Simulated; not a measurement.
# Ta2Lu2O8, r2SCAN: a self-consistent calculation at fixed positions

Program: an electronic-structure code (development build), plane waves with its own PAW datasets. The cell is a known structure type with other elements put in, at an estimated volume. It was generated, and needn't be a real material.

## Input

Lengths are in Å, energies in eV and positions fractional. Keys for the starting density, mixing and convergence are left out.

```yaml
crystal:
  lattice:
    - [5.219543, 0.0, 0.0]
    - [0.0, 5.370505, 0.0]
    - [-0.564747, 0.0, 5.003263]
  atoms:
    - { symbol: Ta, position: [0.25, 0.3049, 0.0] }
    - { symbol: Ta, position: [0.75, 0.6951, 0.0] }
    - { symbol: Lu, position: [0.25, 0.7662, 0.5] }
    - { symbol: Lu, position: [0.75, 0.2338, 0.5] }
    - { symbol: O, position: [0.4947, 0.4351, 0.2692] }
    - { symbol: O, position: [0.0053, 0.4351, 0.7308] }
    - { symbol: O, position: [0.5053, 0.5649, 0.7308] }
    - { symbol: O, position: [0.9947, 0.5649, 0.2692] }
    - { symbol: O, position: [0.0981, 0.0832, 0.2507] }
    - { symbol: O, position: [0.4019, 0.0832, 0.7493] }
    - { symbol: O, position: [0.9019, 0.9168, 0.7493] }
    - { symbol: O, position: [0.5981, 0.9168, 0.2507] }
kpoints:
  mp_grid: { grid: [4, 4, 4], shift: [0.5, 0.5, 0.5] }
magnetization:
  spin_polarized: false
scf:
  occupations: { method: fermi_dirac }
  lower_state_search: "off"
hamiltonian:
  pseudopotentials: { kind: paw }
  xc: r2scan
basis:
  ecutwfc: 500
```

## Result

- Free energy: -53942.1033 eV per cell, -4495.1753 eV per atom (its zero depends on the PAW datasets)
- Energy extrapolated to zero smearing: -53942.1033 eV per cell
- Valence electrons: 124
- k-points at the start of the run: 16
- Spin: not polarised

Electrons near each atom are the smooth valence density's integral over a sphere (radii in Å: Ta 1.40, Lu 1.40, O 0.95). The spheres may overlap, only waves up to 11 Å⁻¹ are summed, and the values aren't ionic charges.

| Atom | Electrons |
|---|---|
| Ta 1 | 11.80 |
| Ta 2 | 11.80 |
| Lu 3 | 23.36 |
| Lu 4 | 23.36 |
| O 5 | 5.91 |
| O 6 | 5.91 |
| O 7 | 5.91 |
| O 8 | 5.91 |
| O 9 | 5.76 |
| O 10 | 5.76 |
| O 11 | 5.76 |
| O 12 | 5.76 |

Long-wave Fourier components of the smooth valence density, as its integral over the cell times exp(-iG·r), in electrons:

| h k l | d, Å | Re | Im |
|---|---|---|---|
| 0 1 0 | 5.370 | -3.22 | 0.00 |
| 0 0 1 | 5.003 | -26.1 | 0.00 |
| 1 1 0 | 3.731 | 17.0 | 0.00 |
| 1 -1 0 | 3.731 | -17.0 | 0.00 |
| 0 1 1 | 3.661 | -6.89 | 0.00 |
| 0 1 -1 | 3.661 | -6.89 | 0.00 |
| 1 1 -1 | 3.114 | -47.2 | 0.00 |
| 1 -1 -1 | 3.114 | 47.2 | 0.00 |
| 1 1 1 | 2.881 | -45.2 | 0.00 |
| 1 -1 1 | 2.881 | 45.2 | 0.00 |
| 0 2 0 | 2.685 | -20.3 | 0.00 |
| 2 0 0 | 2.593 | -20.4 | 0.00 |
| 0 0 2 | 2.502 | 9.48 | 0.00 |
| 2 0 -1 | 2.416 | 31.9 | 0.00 |

This state isn't known to be the ground state.
